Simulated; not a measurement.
# Si4Er4, a composed functional: a self-consistent calculation at fixed positions

Program: an electronic-structure code (development build), plane waves with its own PAW datasets. The cell is disordered. It was generated, and needn't be a real material.

## Input

Lengths are in Å, energies in eV and positions fractional. Keys for the starting density, mixing and convergence are left out.

```yaml
crystal:
  lattice:
    - [5.560234, 0.242737, 0.328736]
    - [-0.371368, 5.823563, -1.09094]
    - [-0.429096, -0.461325, 5.218091]
  atoms:
    - { symbol: Si, position: [0.428311, 0.749973, 0.866334] }
    - { symbol: Si, position: [0.457983, 0.283327, 0.516305] }
    - { symbol: Si, position: [0.932655, 0.482664, 0.380478] }
    - { symbol: Si, position: [0.31227, 0.639778, 0.434205] }
    - { symbol: Er, position: [0.730441, 0.901833, 0.445869] }
    - { symbol: Er, position: [0.967963, 0.617179, 0.90795] }
    - { symbol: Er, position: [0.537071, 0.347017, 0.039326] }
    - { symbol: Er, position: [0.03656, 0.125467, 0.972245] }
kpoints:
  mp_grid: { grid: [3, 3, 4], shift: [0.5, 0.5, 0.0] }
magnetization:
  spin_polarized: false
scf:
  occupations: { method: fermi_dirac, width: 0.1356 }
  lower_state_search: standard
hamiltonian:
  pseudopotentials: { kind: paw }
  xc: { exchange: r2scan, correlation: pbe }
basis:
  ecutwfc: 500
```

## Result

- Free energy: -50934.2062 eV per cell, -6366.7758 eV per atom (its zero depends on the PAW datasets)
- Energy extrapolated to zero smearing: -50933.2170 eV per cell
- Valence electrons: 104
- k-points at the start of the run: 19
- Spin: not polarised

Electrons near each atom are the smooth valence density's integral over a sphere (radii in Å: Si 1.40, Er 1.40). The spheres may overlap, only waves up to 11 Å⁻¹ are summed, and the values aren't ionic charges.

| Atom | Electrons |
|---|---|
| Si 1 | 3.44 |
| Si 2 | 3.35 |
| Si 3 | 3.72 |
| Si 4 | 3.72 |
| Er 5 | 20.12 |
| Er 6 | 20.27 |
| Er 7 | 20.31 |
| Er 8 | 20.18 |

Long-wave Fourier components of the smooth valence density, as its integral over the cell times exp(-iG·r), in electrons:

| h k l | d, Å | Re | Im |
|---|---|---|---|
| 0 1 0 | 5.723 | -1.49 | -3.37 |
| 1 0 0 | 5.569 | 12.5 | 19.4 |
| 0 0 1 | 5.067 | 29.2 | 1.95 |
| 0 1 -1 | 4.418 | -13.2 | -18.5 |
| 1 -1 0 | 4.071 | 15.7 | -4.50 |
| 1 1 0 | 3.916 | -3.61 | 17.5 |
| 1 0 -1 | 3.817 | 10.1 | -25.9 |
| 1 0 1 | 3.682 | 21.3 | 2.17 |
| 1 1 -1 | 3.463 | 13.8 | -5.12 |
| 1 -1 1 | 3.459 | 10.4 | -34.2 |
| 0 1 1 | 3.376 | -21.9 | -26.5 |
| 1 -1 -1 | 2.949 | -1.49 | -20.6 |
| 0 2 0 | 2.861 | -0.02 | -2.04 |
| 0 2 -1 | 2.833 | -25.5 | -23.6 |

This state isn't known to be the ground state.
